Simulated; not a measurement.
# Np2Os4, PBE: a self-consistent calculation at fixed positions

Program: an electronic-structure code (development build), plane waves with its own PAW datasets. The cell matches entry 1522345 of the Crystallography Open Database, at 1.011 times its volume per atom.

## Input

Lengths are in Å, energies in eV and positions fractional. Keys for the starting density, mixing and convergence are left out.

```yaml
crystal:
  lattice:
    - [0.0, 3.778251, 3.778251]
    - [3.778251, 0.0, 3.778251]
    - [3.778251, 3.778251, 0.0]
  atoms:
    - { symbol: Np, position: [0.0, 0.0, 0.0] }
    - { symbol: Np, position: [0.25, 0.25, 0.25] }
    - { symbol: Os, position: [0.625, 0.625, 0.625] }
    - { symbol: Os, position: [0.125, 0.625, 0.625] }
    - { symbol: Os, position: [0.625, 0.625, 0.125] }
    - { symbol: Os, position: [0.625, 0.125, 0.625] }
kpoints:
  mp_grid: { grid: [4, 4, 4], shift: [0.0, 0.0, 0.0] }
magnetization:
  spin_polarized: false
scf:
  occupations: { method: fermi_dirac }
  lower_state_search: "off"
hamiltonian:
  pseudopotentials: { kind: paw }
  xc: pbe
basis:
  ecutwfc: 420
```

## Result

- Free energy: -74666.6151 eV per cell, -12444.4359 eV per atom (its zero depends on the PAW datasets)
- Energy extrapolated to zero smearing: -74666.3240 eV per cell
- Valence electrons: 94
- k-points at the start of the run: 8
- Spin: not polarised

Electrons near each atom are the smooth valence density's integral over a sphere (radii in Å: Np 1.40, Os 1.40). The spheres may overlap, only waves up to 11 Å⁻¹ are summed, and the values aren't ionic charges.

| Atom | Electrons |
|---|---|
| Np 1 | 12.16 |
| Np 2 | 12.16 |
| Os 3 | 15.03 |
| Os 4 | 15.03 |
| Os 5 | 15.03 |
| Os 6 | 15.03 |

Long-wave Fourier components of the smooth valence density, as the integral over the cell of the density times exp(-iG·r), in electrons:

| h k l | d, Å | Re | Im |
|---|---|---|---|
| 1 1 1 | 4.363 | -7.26 | -7.26 |
| 0 1 0 | 4.363 | -7.26 | 7.26 |
| 1 0 0 | 4.363 | -7.26 | 7.26 |
| 0 0 1 | 4.363 | -7.26 | 7.26 |
| 1 1 2 | 2.672 | 10.6 | 0.00 |
| 1 2 1 | 2.672 | 10.6 | 0.00 |
| 1 -1 0 | 2.672 | 10.6 | 0.00 |
| 2 1 1 | 2.672 | 10.6 | 0.00 |
| 0 1 -1 | 2.672 | 10.6 | 0.00 |
| 1 0 -1 | 2.672 | 10.6 | 0.00 |
| 0 2 1 | 2.278 | 12.9 | 12.9 |
| 2 0 1 | 2.278 | 12.9 | 12.9 |
| 1 2 2 | 2.278 | 12.9 | -12.9 |
| 2 1 2 | 2.278 | 12.9 | -12.9 |

This state isn't known to be the ground state.
